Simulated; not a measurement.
# Br6La2, PBE: a self-consistent calculation at fixed positions

Program: an electronic-structure code (development build), plane waves with its own PAW datasets. The cell matches entry 1540318 of the Crystallography Open Database, at 0.994 times its volume per atom.

## Input

Lengths are in Å, energies in eV and positions fractional. Keys for the starting density, mixing and convergence are left out.

```yaml
crystal:
  lattice:
    - [7.947886, 0.0, 0.0]
    - [-3.973943, 6.883072, 0.0]
    - [0.0, 0.0, 4.502319]
  atoms:
    - { symbol: Br, position: [0.38506, 0.29878, 0.25] }
    - { symbol: Br, position: [0.08628, 0.38506, 0.75] }
    - { symbol: Br, position: [0.70122, 0.08628, 0.25] }
    - { symbol: Br, position: [0.61494, 0.70122, 0.75] }
    - { symbol: Br, position: [0.91372, 0.61494, 0.25] }
    - { symbol: Br, position: [0.29878, 0.91372, 0.75] }
    - { symbol: La, position: [0.3333, 0.6667, 0.25] }
    - { symbol: La, position: [0.6666, 0.3333, 0.75] }
kpoints:
  mp_grid: { grid: [3, 3, 4], shift: [0.0, 0.0, 0.0] }
magnetization:
  spin_polarized: false
scf:
  occupations: { method: fermi_dirac }
  lower_state_search: "off"
hamiltonian:
  pseudopotentials: { kind: paw }
  xc: pbe
basis:
  ecutwfc: 420
```

## Result

- Free energy: -29215.3965 eV per cell, -3651.9246 eV per atom (its zero depends on the PAW datasets)
- Energy extrapolated to zero smearing: -29215.3965 eV per cell
- Valence electrons: 64
- k-points at the start of the run: 15
- Spin: not polarised

Electrons near each atom are the smooth valence density's integral over a sphere (radii in Å: Br 1.40, La 1.40). The spheres may overlap, only waves up to 11 Å⁻¹ are summed, and the values aren't ionic charges.

| Atom | Electrons |
|---|---|
| Br 1 | 6.12 |
| Br 2 | 6.12 |
| Br 3 | 6.12 |
| Br 4 | 6.12 |
| Br 5 | 6.12 |
| Br 6 | 6.12 |
| La 7 | 8.08 |
| La 8 | 8.08 |

Long-wave Fourier components of the smooth valence density, as its integral over the cell times exp(-iG·r), in electrons:

| h k l | d, Å | Re | Im |
|---|---|---|---|
| 0 1 0 | 6.883 | -10.9 | 0.00 |
| 1 0 0 | 6.883 | -10.9 | 0.00 |
| 1 -1 0 | 6.883 | -10.9 | 0.00 |
| 1 1 0 | 3.974 | 1.83 | 0.00 |
| 1 -2 0 | 3.974 | 1.83 | 0.00 |
| 2 -1 0 | 3.974 | 1.83 | 0.01 |
| 0 1 1 | 3.768 | 2.86 | 0.00 |
| 0 1 -1 | 3.768 | -2.86 | 0.00 |
| 1 0 1 | 3.768 | -2.85 | 0.00 |
| 1 0 -1 | 3.768 | 2.85 | 0.00 |
| 1 -1 1 | 3.768 | 2.85 | 0.00 |
| 1 -1 -1 | 3.768 | -2.85 | 0.00 |
| 0 2 0 | 3.442 | -6.32 | 0.00 |
| 2 0 0 | 3.442 | -6.31 | 0.00 |

This state isn't known to be the ground state.
